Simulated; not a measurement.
# Pd6Ge2La2, PBE: a self-consistent calculation at fixed positions

Program: an electronic-structure code (development build), plane waves with its own PAW datasets. The cell is a known structure type with other elements put in, at an estimated volume. It was generated, and needn't be a real material.

## Input

Lengths are in Å, energies in eV and positions fractional. Keys for the starting density, mixing and convergence are left out.

```yaml
crystal:
  lattice:
    - [6.102351, 0.0, 0.0]
    - [0.0, 6.102351, 0.0]
    - [0.0, 0.0, 5.343995]
  atoms:
    - { symbol: Pd, position: [0.0, 0.5, 0.5] }
    - { symbol: Pd, position: [0.0, 0.0, 0.5] }
    - { symbol: Pd, position: [0.5, 0.0, 0.5] }
    - { symbol: Pd, position: [0.5, 0.5, 0.5] }
    - { symbol: Pd, position: [0.25, 0.25, 0.82128] }
    - { symbol: Pd, position: [0.75, 0.75, 0.17872] }
    - { symbol: Ge, position: [0.25, 0.25, 0.2683] }
    - { symbol: Ge, position: [0.75, 0.75, 0.7317] }
    - { symbol: La, position: [0.25, 0.75, 0.0] }
    - { symbol: La, position: [0.75, 0.25, 0.0] }
kpoints:
  mp_grid: { grid: [3, 3, 4], shift: [0.5, 0.5, 0.5] }
magnetization:
  spin_polarized: false
scf:
  occupations: { method: fermi_dirac, width: 0.066 }
  lower_state_search: "off"
hamiltonian:
  pseudopotentials: { kind: paw }
  xc: pbe
basis:
  ecutwfc: 420
```

## Result

- Free energy: -62935.1182 eV per cell, -6293.5118 eV per atom (its zero depends on the PAW datasets)
- Energy extrapolated to zero smearing: -62935.0702 eV per cell
- Valence electrons: 158
- k-points at the start of the run: 6
- Spin: not polarised

Electrons near each atom are the smooth valence density's integral over a sphere (radii in Å: Pd 1.40, Ge 1.40, La 1.40). The spheres may overlap, only waves up to 11 Å⁻¹ are summed, and the values aren't ionic charges.

| Atom | Electrons |
|---|---|
| Pd 1 | 17.33 |
| Pd 2 | 17.33 |
| Pd 3 | 17.33 |
| Pd 4 | 17.33 |
| Pd 5 | 17.44 |
| Pd 6 | 17.44 |
| Ge 7 | 13.34 |
| Ge 8 | 13.34 |
| La 9 | 8.08 |
| La 10 | 8.08 |

Long-wave Fourier components of the smooth valence density, as its integral over the cell times exp(-iG·r), in electrons:

| h k l | d, Å | Re | Im |
|---|---|---|---|
| 0 0 1 | 5.344 | -36.3 | 0.00 |
| 1 1 0 | 4.315 | -39.0 | 0.00 |
| 1 -1 0 | 4.315 | 39.0 | 0.00 |
| 0 1 1 | 4.020 | 3.08 | 0.00 |
| 0 1 -1 | 4.020 | -3.08 | 0.00 |
| 1 0 1 | 4.020 | 3.08 | 0.00 |
| 1 0 -1 | 4.020 | -3.08 | 0.00 |
| 1 1 1 | 3.357 | 0.64 | 0.00 |
| 1 1 -1 | 3.357 | 0.64 | 0.00 |
| 1 -1 1 | 3.357 | -0.64 | 0.00 |
| 1 -1 -1 | 3.357 | -0.64 | 0.00 |
| 0 2 0 | 3.051 | -4.05 | 0.00 |
| 2 0 0 | 3.051 | -4.05 | 0.00 |
| 0 0 2 | 2.672 | 17.9 | 0.00 |

This state isn't known to be the ground state.
